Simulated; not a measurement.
# Co4Y2, PBE: a self-consistent calculation at fixed positions

Program: an electronic-structure code (development build), plane waves with its own PAW datasets. The cell is a known structure type with other elements put in, then strained and with its atoms displaced. It was generated, and needn't be a real material.

## Input

Lengths are in Å, energies in eV and positions fractional. Keys for the starting density, mixing and convergence are left out.

```yaml
crystal:
  lattice:
    - [0.09202, 3.50166, 3.583134]
    - [3.681163, -0.031733, 3.706888]
    - [3.531205, 3.475456, 0.118225]
  atoms:
    - { symbol: Co, position: [0.621116, 0.632917, 0.619854] }
    - { symbol: Co, position: [0.119499, 0.632552, 0.6189] }
    - { symbol: Co, position: [0.651811, 0.630107, 0.104314] }
    - { symbol: Co, position: [0.61149, 0.136529, 0.632613] }
    - { symbol: "Y", position: [0.003518, 0.012593, 0.983411] }
    - { symbol: "Y", position: [0.246638, 0.246453, 0.254067] }
kpoints:
  mp_grid: { grid: [5, 4, 5], shift: [0.5, 0.0, 0.5] }
magnetization:
  spin_polarized: true
  magnetic_field: 4.77
scf:
  occupations: { method: fermi_dirac }
hamiltonian:
  pseudopotentials: { kind: paw }
  xc: pbe
basis:
  ecutwfc: 420
```

## Result

- Free energy: -28202.9560 eV per cell, -4700.4927 eV per atom (its zero depends on the PAW datasets)
- Energy extrapolated to zero smearing: -28202.8399 eV per cell
- Valence electrons: 90
- k-points at the start of the run: 51
- Spin: collinear
- Total spin moment of the cell: about 3.5 μB

Electrons near each atom are the smooth valence density's integral over a sphere (radii in Å: Co 1.39, Y 1.40). The spheres may overlap, only waves up to 11 Å⁻¹ are summed, and the values aren't ionic charges. The spin moments are the program's own, from other spheres that don't overlap.

| Atom | Electrons | Spin moment, μB |
|---|---|---|
| Co 1 | 16.87 | 0.98 |
| Co 2 | 16.89 | 1.17 |
| Co 3 | 16.88 | 1.23 |
| Co 4 | 16.88 | 0.88 |
| Y 5 | 9.10 | -0.15 |
| Y 6 | 9.10 | -0.14 |

Long-wave Fourier components of the smooth valence density, as its integral over the cell times exp(-iG·r), in electrons:

| h k l | d, Å | Re | Im |
|---|---|---|---|
| 0 1 0 | 4.214 | -12.5 | 13.2 |
| 1 1 1 | 4.163 | -14.2 | -12.2 |
| 1 0 0 | 4.026 | -11.9 | 13.8 |
| 0 0 1 | 3.986 | -12.3 | 15.0 |
| 1 1 0 | 3.580 | -3.10 | -0.63 |
| 0 1 1 | 3.554 | -0.05 | 0.02 |
| 1 0 1 | 3.504 | 0.79 | 0.48 |
| 1 2 1 | 2.612 | 8.76 | 0.15 |
| 1 -1 0 | 2.516 | 8.34 | -3.19 |
| 0 1 -1 | 2.505 | 8.26 | -0.34 |
| 2 1 1 | 2.503 | 7.94 | -3.08 |
| 1 1 2 | 2.475 | 8.06 | -0.94 |
| 1 0 -1 | 2.441 | 8.32 | 4.39 |
| 1 2 0 | 2.198 | 19.7 | 14.9 |

This state isn't known to be the ground state.
